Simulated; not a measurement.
# O4Tl2Al2F6CrHg, PBE: a self-consistent calculation at fixed positions

Program: an electronic-structure code (development build), plane waves with its own PAW datasets. The cell is a stack of two films. It was generated, and needn't be a real material.

## Input

Lengths are in Å, energies in eV and positions fractional. Keys for the starting density, mixing and convergence are left out.

```yaml
crystal:
  lattice:
    - [5.584885, -0.15215, 0.056937]
    - [-0.143143, 5.274377, -0.089628]
    - [0.085642, -0.143302, 8.197972]
  atoms:
    - { symbol: O, position: [0.237251, 0.716056, 0.297294] }
    - { symbol: O, position: [0.247477, 0.234443, 0.290584] }
    - { symbol: O, position: [0.979544, 0.456687, 0.06386] }
    - { symbol: O, position: [0.514139, 0.467308, 0.05438] }
    - { symbol: Tl, position: [0.734301, 0.453714, 0.412863] }
    - { symbol: Tl, position: [0.731252, 0.940082, 0.163012] }
    - { symbol: Al, position: [0.263539, 0.431672, 0.17346] }
    - { symbol: Al, position: [0.225173, 0.967674, 0.415983] }
    - { symbol: F, position: [0.485671, 0.058692, 0.582791] }
    - { symbol: F, position: [0.418336, 0.587312, 0.705724] }
    - { symbol: F, position: [0.261774, 0.083766, 0.870575] }
    - { symbol: F, position: [0.854392, 0.417048, 0.681188] }
    - { symbol: F, position: [0.975705, 0.911908, 0.565137] }
    - { symbol: F, position: [0.708887, 0.895532, 0.827635] }
    - { symbol: Cr, position: [0.659545, 0.771818, 0.632696] }
    - { symbol: Hg, position: [0.151698, 0.253794, 0.658618] }
kpoints:
  mp_grid: { grid: [3, 4, 3], shift: [0.0, 0.0, 0.5] }
magnetization:
  spin_polarized: true
scf:
  occupations: { method: cold, width: 0.011 }
hamiltonian:
  pseudopotentials: { kind: paw }
  xc: pbe
basis:
  ecutwfc: 420
```

## Result

- Free energy: -48267.9891 eV per cell, -3016.7493 eV per atom (its zero depends on the PAW datasets)
- Energy extrapolated to zero smearing: -48267.9891 eV per cell
- Valence electrons: 132
- k-points at the start of the run: 19
- Spin: collinear
- Total spin moment of the cell: about 2.0 μB

Electrons near each atom are the smooth valence density's integral over a sphere (radii in Å: O 0.95, Tl 1.40, Al 1.40, F 0.96, Cr 1.40, Hg 1.40). The spheres may overlap, only waves up to 11 Å⁻¹ are summed, and the values aren't ionic charges. The spin moments are the program's own, from other spheres that don't overlap.

| Atom | Electrons | Spin moment, μB |
|---|---|---|
| O 1 | 5.83 | 0.00 |
| O 2 | 5.95 | 0.01 |
| O 3 | 5.42 | -0.62 |
| O 4 | 5.52 | -0.43 |
| Tl 5 | 11.28 | 0.02 |
| Tl 6 | 11.06 | 0.01 |
| Al 7 | 5.85 | 0.00 |
| Al 8 | 4.14 | 0.00 |
| F 9 | 6.75 | 0.02 |
| F 10 | 6.76 | 0.06 |
| F 11 | 6.63 | -0.01 |
| F 12 | 6.76 | 0.00 |
| F 13 | 6.81 | 0.02 |
| F 14 | 6.72 | 0.09 |
| Cr 15 | 14.84 | 2.12 |
| Hg 16 | 18.89 | 0.00 |

Long-wave Fourier components of the smooth valence density, as its integral over the cell times exp(-iG·r), in electrons:

| h k l | d, Å | Re | Im |
|---|---|---|---|
| 0 0 1 | 8.193 | -24.4 | 20.1 |
| 1 0 0 | 5.578 | -2.23 | 5.63 |
| 0 1 0 | 5.266 | 0.61 | -5.36 |
| 1 0 1 | 4.653 | -0.13 | -1.49 |
| 1 0 -1 | 4.570 | -5.18 | -0.79 |
| 0 1 -1 | 4.499 | -3.25 | -5.06 |
| 0 1 1 | 4.364 | 3.80 | 7.20 |
| 0 0 2 | 4.097 | -14.5 | -32.1 |
| 1 -1 0 | 3.936 | 23.5 | 13.0 |
| 1 1 0 | 3.730 | -26.1 | -15.3 |
| 1 -1 1 | 3.603 | -15.5 | 20.1 |
| 1 -1 -1 | 3.496 | 5.80 | -10.8 |
| 1 1 -1 | 3.409 | -12.6 | 28.6 |
| 1 1 1 | 3.381 | 18.7 | -4.72 |

This state isn't known to be the ground state.
